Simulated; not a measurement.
# P2K4Be, r2SCAN: a self-consistent calculation at fixed positions

Program: an electronic-structure code (development build), plane waves with its own PAW datasets. The cell is strained, with displaced atoms. It was generated, and needn't be a real material.

## Input

Lengths are in Å, energies in eV and positions fractional. Keys for the starting density, mixing and convergence are left out.

```yaml
crystal:
  lattice:
    - [5.598563, -0.138549, -0.123913]
    - [-2.919268, 5.13349, 0.156014]
    - [-0.105774, -3.213318, 8.108071]
  atoms:
    - { symbol: P, position: [0.090002, 0.147457, 0.237699] }
    - { symbol: P, position: [0.926922, 0.846614, 0.761074] }
    - { symbol: K, position: [0.384771, 0.756848, 0.133079] }
    - { symbol: K, position: [0.619185, 0.240828, 0.869492] }
    - { symbol: K, position: [0.203887, 0.406725, 0.638284] }
    - { symbol: K, position: [0.774816, 0.574606, 0.375307] }
    - { symbol: Be, position: [0.022835, 0.020549, 0.007276] }
kpoints:
  mp_grid: { grid: [4, 4, 3], shift: [0.5, 0.0, 0.0] }
magnetization:
  spin_polarized: false
scf:
  occupations: { method: fermi_dirac }
  lower_state_search: "off"
hamiltonian:
  pseudopotentials: { kind: paw }
  xc: r2scan
basis:
  ecutwfc: 500
```

## Result

- Free energy: -7784.9893 eV per cell, -1112.1413 eV per atom (its zero depends on the PAW datasets)
- Energy extrapolated to zero smearing: -7784.9892 eV per cell
- Valence electrons: 48
- k-points at the start of the run: 24
- Spin: not polarised

Electrons near each atom are the smooth valence density's integral over a sphere (radii in Å: P 1.39, K 1.40, Be 1.31). The spheres may overlap, only waves up to 11 Å⁻¹ are summed, and the values aren't ionic charges.

| Atom | Electrons |
|---|---|
| P 1 | 4.53 |
| P 2 | 4.45 |
| K 3 | 7.83 |
| K 4 | 7.83 |
| K 5 | 7.83 |
| K 6 | 7.84 |
| Be 7 | 2.29 |

Long-wave Fourier components of the smooth valence density, as the integral over the cell of the density times exp(-iG·r), in electrons:

| h k l | d, Å | Re | Im |
|---|---|---|---|
| 0 0 1 | 8.161 | 2.35 | 0.32 |
| 1 -1 0 | 4.948 | 2.55 | -0.29 |
| 0 1 -1 | 4.917 | 1.03 | 0.13 |
| 0 1 0 | 4.736 | -5.54 | -0.74 |
| 1 0 0 | 4.690 | 0.52 | -0.20 |
| 1 -1 1 | 4.534 | -6.94 | 0.09 |
| 1 0 -1 | 4.497 | -6.53 | -1.56 |
| 0 0 2 | 4.080 | -7.50 | -0.06 |
| 1 -1 -1 | 3.982 | -7.41 | 0.66 |
| 0 1 -2 | 3.830 | -7.02 | 0.69 |
| 1 0 1 | 3.740 | -6.65 | 0.38 |
| 0 1 1 | 3.584 | 16.9 | -0.05 |
| 1 0 -2 | 3.461 | 15.9 | 1.89 |
| 1 -1 2 | 3.400 | 15.7 | -0.96 |

This state isn't known to be the ground state.
